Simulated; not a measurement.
# HoNaS2, r2SCAN: a self-consistent calculation at fixed positions

Program: an electronic-structure code (development build), plane waves with its own PAW datasets. The cell is a known structure type with other elements put in, then strained and with its atoms displaced. It was generated, and needn't be a real material.

## Input

Lengths are in Å, energies in eV and positions fractional. Keys for the starting density, mixing and convergence are left out.

```yaml
crystal:
  lattice:
    - [1.749468, 3.03187, 0.001422]
    - [-1.751655, 3.033132, -0.000672]
    - [-1.746785, 1.012318, 6.906508]
  atoms:
    - { symbol: Ho, position: [0.997856, 0.00723, 0.001514] }
    - { symbol: Na, position: [0.501551, 0.005757, 0.494488] }
    - { symbol: S, position: [0.281296, 0.440964, 0.821724] }
    - { symbol: S, position: [0.718227, 0.54377, 0.178281] }
kpoints:
  mp_grid: { grid: [6, 6, 3], shift: [0.0, 0.5, 0.0] }
magnetization:
  spin_polarized: false
scf:
  occupations: { method: fermi_dirac }
  lower_state_search: standard
hamiltonian:
  pseudopotentials: { kind: paw }
  xc: r2scan
basis:
  ecutwfc: 500
```

## Result

- Free energy: -14632.5327 eV per cell, -3658.1332 eV per atom (its zero depends on the PAW datasets)
- Energy extrapolated to zero smearing: -14632.3941 eV per cell
- Valence electrons: 42
- k-points at the start of the run: 54
- Spin: not polarised

Electrons near each atom are the smooth valence density's integral over a sphere (radii in Å: Ho 1.40, Na 1.40, S 1.32). The spheres may overlap, only waves up to 11 Å⁻¹ are summed, and the values aren't ionic charges.

| Atom | Electrons |
|---|---|
| Ho 1 | 19.82 |
| Na 2 | 8.22 |
| S 3 | 5.78 |
| S 4 | 5.80 |

Long-wave Fourier components of the smooth valence density, as the integral over the cell of the density times exp(-iG·r), in electrons:

| h k l | d, Å | Re | Im |
|---|---|---|---|
| 0 0 1 | 6.907 | 15.3 | -0.46 |
| 0 0 2 | 3.454 | 17.6 | 0.20 |
| 0 1 1 | 3.001 | 6.18 | -0.78 |
| 1 1 0 | 3.000 | 6.21 | -0.17 |
| 1 0 0 | 3.000 | 5.80 | 0.25 |
| 0 1 0 | 2.912 | 15.0 | -1.09 |
| 1 1 1 | 2.911 | 15.0 | -0.88 |
| 1 0 -1 | 2.908 | 14.9 | 0.00 |
| 1 0 1 | 2.618 | 21.8 | 0.21 |
| 1 1 -1 | 2.617 | 21.9 | -0.60 |
| 0 1 2 | 2.616 | 21.9 | -0.41 |
| 0 1 -1 | 2.449 | 3.04 | -0.11 |
| 1 1 2 | 2.448 | 3.01 | -0.86 |
| 1 0 -2 | 2.445 | 3.22 | 0.85 |

This state isn't known to be the ground state. Spin polarisation was switched off, and a magnetic state may lie much lower.
